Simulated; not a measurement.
# Te6Ga4, a composed functional: a self-consistent calculation at fixed positions

Program: an electronic-structure code (development build), plane waves with its own PAW datasets. The cell is a known structure type with other elements put in, then strained and with its atoms displaced. It was generated, and needn't be a real material.

## Input

Lengths are in Å, energies in eV and positions fractional. Keys for the starting density, mixing and convergence are left out.

```yaml
crystal:
  lattice:
    - [-0.104983, 7.647838, -0.027684]
    - [7.740363, -0.104983, 0.024896]
    - [3.799312, 3.791863, -5.667059]
  atoms:
    - { symbol: Te, position: [0.02144, 0.023658, 0.951179] }
    - { symbol: Te, position: [0.76407, 0.269083, 0.460687] }
    - { symbol: Ga, position: [0.611433, 0.404167, 0.183513] }
    - { symbol: Ga, position: [0.159045, 0.458218, 0.680653] }
    - { symbol: Ga, position: [0.214463, 0.409568, 0.179785] }
    - { symbol: Ga, position: [0.158271, 0.855582, 0.685583] }
    - { symbol: Te, position: [0.94381, 0.664229, 0.659126] }
    - { symbol: Te, position: [0.42224, 0.642097, 0.160286] }
    - { symbol: Te, position: [0.395486, 0.674139, 0.64835] }
    - { symbol: Te, position: [0.41168, 0.19165, 0.166448] }
kpoints:
  mp_grid: { grid: [2, 2, 2], shift: [0, 0, 0] }
magnetization:
  spin_polarized: false
scf:
  occupations: { method: fermi_dirac, width: 0.0201 }
hamiltonian:
  pseudopotentials: { kind: paw }
  xc:
    exchange: pbe
    correlation: pbe
    exx: { coeff: 0.464, omega: 0.193 }
basis:
  ecutwfc: 420
```

## Result

The hybrid ran on the mesh above. Its free energy and density were then corrected to a 3×3×3 mesh, by adding the change that a PBE run showed between the two meshes.

- Free energy: -57063.6330 eV per cell, -5706.3633 eV per atom (its zero depends on the PAW datasets)
- Valence electrons: 148
- k-points at the start of the run: 8
- Spin: not polarised

Electrons near each atom are the smooth valence density's integral over a sphere (radii in Å: Te 1.40, Ga 1.40). The spheres may overlap, only waves up to 11 Å⁻¹ are summed, and the values aren't ionic charges.

| Atom | Electrons |
|---|---|
| Te 1 | 14.01 |
| Te 2 | 14.00 |
| Ga 3 | 12.27 |
| Ga 4 | 12.34 |
| Ga 5 | 12.34 |
| Ga 6 | 12.29 |
| Te 7 | 14.38 |
| Te 8 | 14.41 |
| Te 9 | 14.44 |
| Te 10 | 14.42 |

Long-wave Fourier components of the smooth valence density, as the integral over the cell of the density times exp(-iG·r), in electrons:

| h k l | d, Å | Re | Im |
|---|---|---|---|
| 0 1 0 | 6.409 | -28.7 | -0.44 |
| 0 1 1 | 6.371 | -28.1 | -0.26 |
| 1 0 1 | 6.359 | 0.61 | 30.2 |
| 1 0 0 | 6.317 | -0.74 | -28.9 |
| 0 0 1 | 5.665 | -1.40 | -0.02 |
| 1 -1 0 | 5.514 | -0.12 | -0.41 |
| 1 1 1 | 5.366 | 0.10 | -0.46 |
| 1 -1 1 | 3.971 | 31.8 | -12.4 |
| 1 -1 -1 | 3.933 | 32.0 | 12.4 |
| 1 1 2 | 3.897 | 31.3 | -10.8 |
| 1 1 0 | 3.895 | 30.5 | 11.4 |
| 0 2 1 | 3.869 | 28.0 | 1.21 |
| 2 0 1 | 3.823 | 28.0 | 1.40 |
| 0 1 -1 | 3.403 | 43.1 | -17.8 |

This state isn't known to be the ground state.
